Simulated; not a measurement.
# V12B8, PBE: a self-consistent calculation at fixed positions

Program: an electronic-structure code (development build), plane waves with its own PAW datasets. The cell is a slab in vacuum. It was generated, and needn't be a real material.

## Input

Lengths are in Å, energies in eV and positions fractional. Keys for the starting density, mixing and convergence are left out.

```yaml
crystal:
  lattice:
    - [3.063034, 0.0, 0.0]
    - [-0.008713, -5.797904, 0.0]
    - [0.0, 0.0, 19.963941]
  atoms:
    - { symbol: V, position: [0.013195, 0.981261, 0.223182] }
    - { symbol: V, position: [0.004499, 0.985225, 0.507705] }
    - { symbol: V, position: [0.970278, 0.507396, 0.075973] }
    - { symbol: V, position: [0.039129, 0.486604, 0.366297] }
    - { symbol: V, position: [0.51524, 0.645925, 0.27434] }
    - { symbol: V, position: [0.561685, 0.649623, 0.555743] }
    - { symbol: V, position: [0.534561, 0.182809, 0.027293] }
    - { symbol: V, position: [0.52366, 0.158024, 0.324788] }
    - { symbol: V, position: [0.455597, 0.327048, 0.17667] }
    - { symbol: V, position: [0.487355, 0.318509, 0.469227] }
    - { symbol: V, position: [0.480318, 0.825759, 0.1169] }
    - { symbol: V, position: [0.508391, 0.825483, 0.41368] }
    - { symbol: B, position: [0.013172, 0.875448, 0.041845] }
    - { symbol: B, position: [0.015317, 0.871623, 0.330138] }
    - { symbol: B, position: [0.998782, 0.382044, 0.249633] }
    - { symbol: B, position: [0.016021, 0.37387, 0.544675] }
    - { symbol: B, position: [0.98855, 0.119019, 0.098131] }
    - { symbol: B, position: [0.97382, 0.102791, 0.394315] }
    - { symbol: B, position: [0.008077, 0.593068, 0.19276] }
    - { symbol: B, position: [0.980313, 0.598486, 0.476489] }
kpoints:
  mp_grid: { grid: [6, 3, 1], shift: [0.0, 0.5, 0.0] }
magnetization:
  spin_polarized: false
scf:
  occupations: { method: fermi_dirac }
  lower_state_search: "off"
hamiltonian:
  pseudopotentials: { kind: paw }
  xc: pbe
basis:
  ecutwfc: 420
```

## Result

- Free energy: -36199.0515 eV per cell, -1809.9526 eV per atom (its zero depends on the PAW datasets)
- Energy extrapolated to zero smearing: -36198.8202 eV per cell
- Valence electrons: 180
- k-points at the start of the run: 10
- Spin: not polarised

Electrons near each atom are the smooth valence density's integral over a sphere (radii in Å: V 1.40, B 1.15). The spheres may overlap, only waves up to 11 Å⁻¹ are summed, and the values aren't ionic charges.

| Atom | Electrons |
|---|---|
| V 1 | 12.45 |
| V 2 | 12.41 |
| V 3 | 12.45 |
| V 4 | 12.66 |
| V 5 | 12.78 |
| V 6 | 12.43 |
| V 7 | 12.39 |
| V 8 | 12.82 |
| V 9 | 12.74 |
| V 10 | 12.72 |
| V 11 | 12.61 |
| V 12 | 12.71 |
| B 13 | 2.92 |
| B 14 | 3.17 |
| B 15 | 3.33 |
| B 16 | 2.93 |
| B 17 | 3.15 |
| B 18 | 3.26 |
| B 19 | 3.24 |
| B 20 | 3.18 |

Long-wave Fourier components of the smooth valence density, as the integral over the cell of the density times exp(-iG·r), in electrons:

| h k l | d, Å | Re | Im |
|---|---|---|---|
| 0 0 1 | 19.964 | -26.6 | -90.9 |
| 0 0 2 | 9.982 | 22.2 | -9.56 |
| 0 0 3 | 6.655 | -14.3 | -17.1 |
| 0 1 0 | 5.798 | -2.87 | -0.17 |
| 0 1 1 | 5.568 | 0.36 | -9.32 |
| 0 1 -1 | 5.568 | 4.78 | -9.58 |
| 0 1 2 | 5.013 | 5.43 | 0.12 |
| 0 1 -2 | 5.013 | -3.87 | -5.78 |
| 0 0 4 | 4.991 | 10.7 | -20.3 |
| 0 1 3 | 4.372 | -7.73 | -5.52 |
| 0 1 -3 | 4.372 | 2.35 | -6.93 |
| 0 0 5 | 3.993 | -8.86 | -2.03 |
| 0 1 4 | 3.783 | 17.6 | -1.34 |
| 0 1 -4 | 3.783 | 4.37 | -18.7 |

This state isn't known to be the ground state.
